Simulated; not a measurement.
# I4Tl2Ag2, r2SCAN: a self-consistent calculation at fixed positions

Program: an electronic-structure code (development build), plane waves with its own PAW datasets. The cell is strained, with displaced atoms. It was generated, and needn't be a real material.

## Input

Lengths are in Å, energies in eV and positions fractional. Keys for the starting density, mixing and convergence are left out.

```yaml
crystal:
  lattice:
    - [-4.146171, 4.144178, 3.807787]
    - [4.154548, -4.143132, 3.815768]
    - [4.156834, 4.153794, -3.806647]
  atoms:
    - { symbol: I, position: [0.697263, 0.188853, 0.871147] }
    - { symbol: I, position: [0.173222, 0.302431, 0.485639] }
    - { symbol: I, position: [0.312943, 0.819523, 0.131737] }
    - { symbol: I, position: [0.810411, 0.679157, 0.49713] }
    - { symbol: Tl, position: [0.247499, 0.255668, 0.995337] }
    - { symbol: Tl, position: [0.742554, 0.732353, 0.988783] }
    - { symbol: Ag, position: [0.249566, 0.748624, 0.522063] }
    - { symbol: Ag, position: [0.727458, 0.230307, 0.488855] }
kpoints:
  mp_grid: { grid: [3, 3, 3], shift: [0.0, 0.5, 0.0] }
magnetization:
  spin_polarized: false
scf:
  occupations: { method: fermi_dirac }
  lower_state_search: "off"
hamiltonian:
  pseudopotentials: { kind: paw }
  xc: r2scan
total_charge: -1
basis:
  ecutwfc: 500
```

## Result

- Free energy: -68231.5005 eV per cell, -8528.9376 eV per atom (its zero depends on the PAW datasets)
- Energy extrapolated to zero smearing: -68231.4482 eV per cell
- Valence electrons: 133
- k-points at the start of the run: 14
- Spin: not polarised

Electrons near each atom are the smooth valence density's integral over a sphere (radii in Å: I 1.40, Tl 1.40, Ag 1.40). The spheres may overlap, only waves up to 11 Å⁻¹ are summed, and the values aren't ionic charges.

| Atom | Electrons |
|---|---|
| I 1 | 15.15 |
| I 2 | 15.14 |
| I 3 | 15.15 |
| I 4 | 15.14 |
| Tl 5 | 11.21 |
| Tl 6 | 11.22 |
| Ag 7 | 17.97 |
| Ag 8 | 18.01 |

Long-wave Fourier components of the smooth valence density, as its integral over the cell times exp(-iG·r), in electrons:

| h k l | d, Å | Re | Im |
|---|---|---|---|
| 0 0 1 | 5.880 | -21.3 | 0.46 |
| 1 -1 0 | 5.865 | -21.5 | -0.30 |
| 0 1 0 | 5.624 | 1.01 | -0.85 |
| 1 0 0 | 5.615 | -0.86 | 0.76 |
| 0 1 -1 | 5.613 | 0.85 | 0.42 |
| 1 0 -1 | 5.612 | 0.52 | -0.39 |
| 1 -1 -1 | 4.156 | 13.9 | 1.22 |
| 1 -1 1 | 4.149 | 13.4 | -0.58 |
| 1 1 -1 | 3.812 | 2.70 | -5.20 |
| 0 1 1 | 3.346 | 22.6 | -0.14 |
| 1 0 1 | 3.342 | -26.2 | -0.08 |
| 1 0 -2 | 3.340 | 33.0 | -0.23 |
| 1 -2 0 | 3.340 | -33.6 | 1.29 |
| 0 1 -2 | 3.339 | -35.1 | 0.14 |

This state isn't known to be the ground state.
